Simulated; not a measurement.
# Ni2O4H2, r2SCAN: a self-consistent calculation at fixed positions

Program: an electronic-structure code (development build), plane waves with its own PAW datasets. The cell is a known structure type with other elements put in, at an estimated volume. It was generated, and needn't be a real material.

## Input

Lengths are in Å, energies in eV and positions fractional. Keys for the starting density, mixing and convergence are left out.

```yaml
crystal:
  lattice:
    - [3.00891298, 0.0, 0.0]
    - [1.50445649, -6.14033808, 0.0]
    - [0.0, 0.0, -3.79887435]
  atoms:
    - { symbol: Ni, position: [0.686, 0.628, 0.75], spin: 2.0 }
    - { symbol: Ni, position: [0.314, 0.372, 0.25], spin: 2.0 }
    - { symbol: O, position: [0.2852, 0.4296, 0.7074] }
    - { symbol: O, position: [0.7148, 0.5704, 0.2074] }
    - { symbol: O, position: [0.0738, 0.8524, 0.7098] }
    - { symbol: O, position: [0.9262, 0.1476, 0.2098] }
    - { symbol: H, position: [0.005434, 0.989131, 0.59239] }
    - { symbol: H, position: [0.994566, 0.010869, 0.09239] }
kpoints:
  mp_grid: { grid: [6, 3, 5], shift: [0.0, 0.0, 0.5] }
magnetization:
  spin_polarized: true
scf:
  occupations: { method: methfessel_paxton, width: 0.0171 }
hamiltonian:
  pseudopotentials: { kind: paw }
  xc: r2scan
basis:
  ecutwfc: 500
```

## Result

- Free energy: -13993.4321 eV per cell, -1749.1790 eV per atom (its zero depends on the PAW datasets)
- Energy extrapolated to zero smearing: -13993.4321 eV per cell
- Valence electrons: 62
- k-points at the start of the run: 30
- Spin: collinear
- Total spin moment of the cell: about 2.0 μB

Electrons near each atom are the smooth valence density's integral over a sphere (radii in Å: Ni 1.38, O 0.95, H 0.66). The spheres may overlap, only waves up to 11 Å⁻¹ are summed, and the values aren't ionic charges. The spin moments are the program's own, from other spheres that don't overlap.

| Atom | Electrons | Spin moment, μB |
|---|---|---|
| Ni 1 | 18.31 | 0.97 |
| Ni 2 | 18.31 | 0.97 |
| O 3 | 5.74 | -0.02 |
| O 4 | 5.74 | -0.02 |
| O 5 | 5.86 | 0.00 |
| O 6 | 5.86 | 0.00 |
| H 7 | 1.09 | 0.00 |
| H 8 | 1.09 | 0.00 |

Long-wave Fourier components of the smooth valence density, as its integral over the cell times exp(-iG·r), in electrons:

| h k l | d, Å | Re | Im |
|---|---|---|---|
| 0 1 0 | 6.140 | -24.6 | 0.00 |
| 0 1 1 | 3.231 | -23.4 | -0.92 |
| 0 1 -1 | 3.231 | 23.4 | -0.92 |
| 0 2 0 | 3.070 | 3.13 | 0.00 |
| 1 0 0 | 2.922 | -3.33 | 0.00 |
| 1 1 0 | 2.922 | -3.33 | 0.00 |
| 1 2 0 | 2.424 | 29.2 | 0.00 |
| 1 -1 0 | 2.424 | 29.2 | 0.00 |
| 0 2 1 | 2.388 | 11.1 | -3.39 |
| 0 2 -1 | 2.388 | -11.1 | -3.39 |
| 1 0 1 | 2.316 | -11.5 | 2.75 |
| 1 0 -1 | 2.316 | 11.5 | 2.75 |
| 1 1 1 | 2.316 | 11.5 | -2.75 |
| 1 1 -1 | 2.316 | -11.5 | -2.75 |

This state isn't known to be the ground state.
